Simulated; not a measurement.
# Ga2Si2O6, HSE06: a self-consistent calculation at fixed positions

Program: an electronic-structure code (development build), plane waves with its own PAW datasets. The cell is a known structure type with other elements put in, at an estimated volume. It was generated, and needn't be a real material.

## Input

Lengths are in Å, energies in eV and positions fractional. Keys for the starting density, mixing and convergence are left out.

```yaml
crystal:
  lattice:
    - [2.430212, 4.209244, 0.0]
    - [-2.430212, 4.209244, 0.0]
    - [0.0, -2.806162, 5.032835]
  atoms:
    - { symbol: Ga, position: [0.0, 0.0, 0.0] }
    - { symbol: Ga, position: [0.5, 0.5, 0.5] }
    - { symbol: Si, position: [0.25, 0.25, 0.75] }
    - { symbol: Si, position: [0.75, 0.75, 0.25] }
    - { symbol: O, position: [0.55172, 0.94828, 0.75] }
    - { symbol: O, position: [0.25, 0.55172, 0.75] }
    - { symbol: O, position: [0.94828, 0.25, 0.75] }
    - { symbol: O, position: [0.44828, 0.05172, 0.25] }
    - { symbol: O, position: [0.75, 0.44828, 0.25] }
    - { symbol: O, position: [0.05172, 0.75, 0.25] }
kpoints:
  mp_grid: { grid: [3, 3, 2], shift: [0, 0, 0] }
magnetization:
  spin_polarized: false
scf:
  occupations: { method: cold, width: 0.0304 }
hamiltonian:
  pseudopotentials: { kind: paw }
  xc: hse06
basis:
  ecutwfc: 420
```

## Result

The hybrid ran on the mesh above. Its free energy and density were then corrected to a 5×5×4 mesh, by adding the change that a PBE run showed between the two meshes.

- Free energy: -12240.9336 eV per cell, -1224.0934 eV per atom (its zero depends on the PAW datasets)
- Valence electrons: 70
- k-points at the start of the run: 8
- Spin: not polarised

Electrons near each atom are the smooth valence density's integral over a sphere (radii in Å: Ga 1.40, Si 1.40, O 0.95). The spheres may overlap, only waves up to 11 Å⁻¹ are summed, and the values aren't ionic charges.

| Atom | Electrons |
|---|---|
| Ga 1 | 12.25 |
| Ga 2 | 12.25 |
| Si 3 | 8.65 |
| Si 4 | 8.65 |
| O 5 | 6.00 |
| O 6 | 5.99 |
| O 7 | 5.99 |
| O 8 | 6.00 |
| O 9 | 5.99 |
| O 10 | 5.99 |

Long-wave Fourier components of the smooth valence density, as its integral over the cell times exp(-iG·r), in electrons:

| h k l | d, Å | Re | Im |
|---|---|---|---|
| 0 1 -1 | 3.676 | 13.2 | 0.00 |
| 1 1 0 | 3.676 | 13.2 | 0.00 |
| 1 0 -1 | 3.676 | 13.2 | 0.00 |
| 0 1 1 | 2.810 | 22.3 | 0.00 |
| 1 0 1 | 2.810 | 22.3 | 0.00 |
| 1 1 -2 | 2.810 | 22.3 | 0.00 |
| 0 0 2 | 2.516 | -8.92 | 0.00 |
| 1 2 -1 | 2.430 | 5.61 | 0.00 |
| 1 -1 0 | 2.430 | 5.61 | 0.00 |
| 2 1 -1 | 2.430 | 5.61 | 0.00 |
| 1 2 0 | 2.188 | -17.3 | 0.00 |
| 1 2 -2 | 2.188 | 17.3 | 0.00 |
| 2 1 0 | 2.188 | 17.3 | 0.00 |
| 2 1 -2 | 2.188 | -17.3 | 0.00 |

This state isn't known to be the ground state.
